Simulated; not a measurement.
# Tl2Ti2O6, r2SCAN: a self-consistent calculation at fixed positions

Program: an electronic-structure code (development build), plane waves with its own PAW datasets. The cell is a known structure type with other elements put in, then strained and with its atoms displaced. It was generated, and needn't be a real material.

## Input

Lengths are in Å, energies in eV and positions fractional. Keys for the starting density, mixing and convergence are left out.

```yaml
crystal:
  lattice:
    - [2.772006, 4.798001, -0.001339]
    - [-2.76965, 4.79664, -0.001372]
    - [-0.000755, -3.199664, 5.132431]
  atoms:
    - { symbol: Tl, position: [0.36112, 0.359184, 0.078192] }
    - { symbol: Tl, position: [0.630877, 0.647196, 0.921419] }
    - { symbol: Ti, position: [0.141773, 0.14475, 0.43876] }
    - { symbol: Ti, position: [0.854825, 0.857981, 0.553941] }
    - { symbol: O, position: [0.565255, 0.955812, 0.727242] }
    - { symbol: O, position: [0.212119, 0.569829, 0.73461] }
    - { symbol: O, position: [0.953392, 0.213222, 0.728488] }
    - { symbol: O, position: [0.438643, 0.049085, 0.272139] }
    - { symbol: O, position: [0.786684, 0.436376, 0.264524] }
    - { symbol: O, position: [0.046557, 0.778019, 0.262708] }
kpoints:
  mp_grid: { grid: [4, 4, 4], shift: [0.0, 0.0, 0.0] }
magnetization:
  spin_polarized: false
scf:
  occupations: { method: fermi_dirac }
  lower_state_search: "off"
hamiltonian:
  pseudopotentials: { kind: paw }
  xc: r2scan
basis:
  ecutwfc: 500
```

## Result

- Free energy: -31341.8100 eV per cell, -3134.1810 eV per atom (its zero depends on the PAW datasets)
- Energy extrapolated to zero smearing: -31341.7654 eV per cell
- Valence electrons: 86
- k-points at the start of the run: 36
- Spin: not polarised

Electrons near each atom are the smooth valence density's integral over a sphere (radii in Å: Tl 1.40, Ti 1.40, O 0.95). The spheres may overlap, only waves up to 11 Å⁻¹ are summed, and the values aren't ionic charges.

| Atom | Electrons |
|---|---|
| Tl 1 | 11.25 |
| Tl 2 | 11.24 |
| Ti 3 | 10.96 |
| Ti 4 | 11.04 |
| O 5 | 5.63 |
| O 6 | 5.64 |
| O 7 | 5.65 |
| O 8 | 5.65 |
| O 9 | 5.64 |
| O 10 | 5.65 |

Long-wave Fourier components of the smooth valence density, as its integral over the cell times exp(-iG·r), in electrons:

| h k l | d, Å | Re | Im |
|---|---|---|---|
| 0 0 1 | 5.131 | -3.92 | -0.41 |
| 1 0 0 | 4.582 | 1.61 | -0.05 |
| 1 1 -1 | 4.581 | 1.35 | -0.53 |
| 0 1 0 | 4.580 | 2.24 | 0.23 |
| 1 0 -1 | 4.073 | -12.3 | -0.17 |
| 0 1 -1 | 4.072 | -11.9 | 0.09 |
| 1 1 0 | 4.070 | -10.6 | 0.37 |
| 1 1 -2 | 3.003 | -21.8 | 0.36 |
| 1 0 1 | 3.002 | -22.4 | -0.77 |
| 0 1 1 | 3.002 | -23.0 | 0.64 |
| 1 -1 0 | 2.771 | 13.5 | 0.70 |
| 2 1 -1 | 2.771 | 13.8 | 0.45 |
| 1 2 -1 | 2.769 | 14.3 | -0.47 |
| 1 0 -2 | 2.592 | 0.17 | 0.43 |

This state isn't known to be the ground state.
